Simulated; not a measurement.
# N2Cl2HoSi2Fe2, PBE +U: a self-consistent calculation at fixed positions

Program: an electronic-structure code (development build), plane waves with its own PAW datasets. The cell is a stack of two films. It was generated, and needn't be a real material.

## Input

Lengths are in Å, energies in eV and positions fractional. Keys for the starting density, mixing and convergence are left out.

```yaml
crystal:
  lattice:
    - [3.920753, 0.006653, -0.019289]
    - [-0.008007, -4.703713, 0.02445]
    - [-0.05226, -0.055039, 10.655281]
  atoms:
    - { symbol: "N", position: [0.025038, 0.558158, 0.158663] }
    - { symbol: "N", position: [0.016463, 0.050277, 0.432928] }
    - { symbol: Cl, position: [0.529792, 0.078586, 0.137646] }
    - { symbol: Cl, position: [0.486989, 0.574698, 0.437437] }
    - { symbol: Ho, position: [0.672427, 0.449933, 0.749711] }
    - { symbol: Si, position: [0.188751, 0.959373, 0.855391] }
    - { symbol: Si, position: [0.185455, 0.932054, 0.649699] }
    - { symbol: Fe, position: [0.179174, 0.463512, 0.942377] }
    - { symbol: Fe, position: [0.694183, 0.949919, 0.94653] }
kpoints:
  mp_grid: { grid: [5, 4, 2], shift: [0.5, 0.0, 0.5] }
magnetization:
  spin_polarized: false
scf:
  occupations: { method: fermi_dirac }
hamiltonian:
  pseudopotentials: { kind: paw }
  xc: pbe
  hubbard:
    projectors: atomic
    sites:
      - { species: Fe, l: d, u_eff: 1.69 }
      - { species: Ho, l: f, u_eff: 4.22 }
basis:
  ecutwfc: 420
```

## Result

- Free energy: -24458.4048 eV per cell, -2717.6005 eV per atom (its zero depends on the PAW datasets)
- Energy extrapolated to zero smearing: -24458.1257 eV per cell
- Valence electrons: 85
- k-points at the start of the run: 20
- Spin: not polarised

Electrons near each atom are the smooth valence density's integral over a sphere (radii in Å: N 1.02, Cl 1.28, Ho 1.40, Si 1.40, Fe 1.40). The spheres may overlap, only waves up to 11 Å⁻¹ are summed, and the values aren't ionic charges.

| Atom | Electrons |
|---|---|
| N 1 | 4.07 |
| N 2 | 4.06 |
| Cl 3 | 6.04 |
| Cl 4 | 5.92 |
| Ho 5 | 18.86 |
| Si 6 | 3.91 |
| Si 7 | 3.07 |
| Fe 8 | 15.32 |
| Fe 9 | 15.86 |

Eigenvalues of the Hubbard occupation matrices (for one spin):

- Ho 5 4f: 0.01 0.27 1.00 1.00 1.00 1.00 1.00
- Fe 8 3d: 0.54 0.64 0.73 0.84 0.91
- Fe 9 3d: 0.62 0.69 0.75 0.79 0.88

Long-wave Fourier components of the smooth valence density, as its integral over the cell times exp(-iG·r), in electrons:

| h k l | d, Å | Re | Im |
|---|---|---|---|
| 0 0 1 | 10.655 | 25.5 | 22.6 |
| 0 0 2 | 5.327 | 6.68 | 16.3 |
| 0 1 0 | 4.704 | -12.1 | -2.41 |
| 0 1 1 | 4.319 | 4.88 | -13.6 |
| 0 1 -1 | 4.287 | -1.98 | 12.1 |
| 1 0 0 | 3.921 | -6.33 | 10.5 |
| 1 0 -1 | 3.691 | 11.9 | 6.67 |
| 1 0 1 | 3.668 | -10.1 | -3.94 |
| 0 0 3 | 3.551 | 2.23 | -2.49 |
| 0 1 2 | 3.544 | 12.4 | 4.49 |
| 0 1 -2 | 3.508 | 15.5 | 6.59 |
| 1 0 -2 | 3.172 | 4.80 | -12.6 |
| 1 0 2 | 3.143 | 6.52 | -9.93 |
| 1 -1 0 | 3.017 | -0.82 | 7.97 |

This state isn't known to be the ground state.
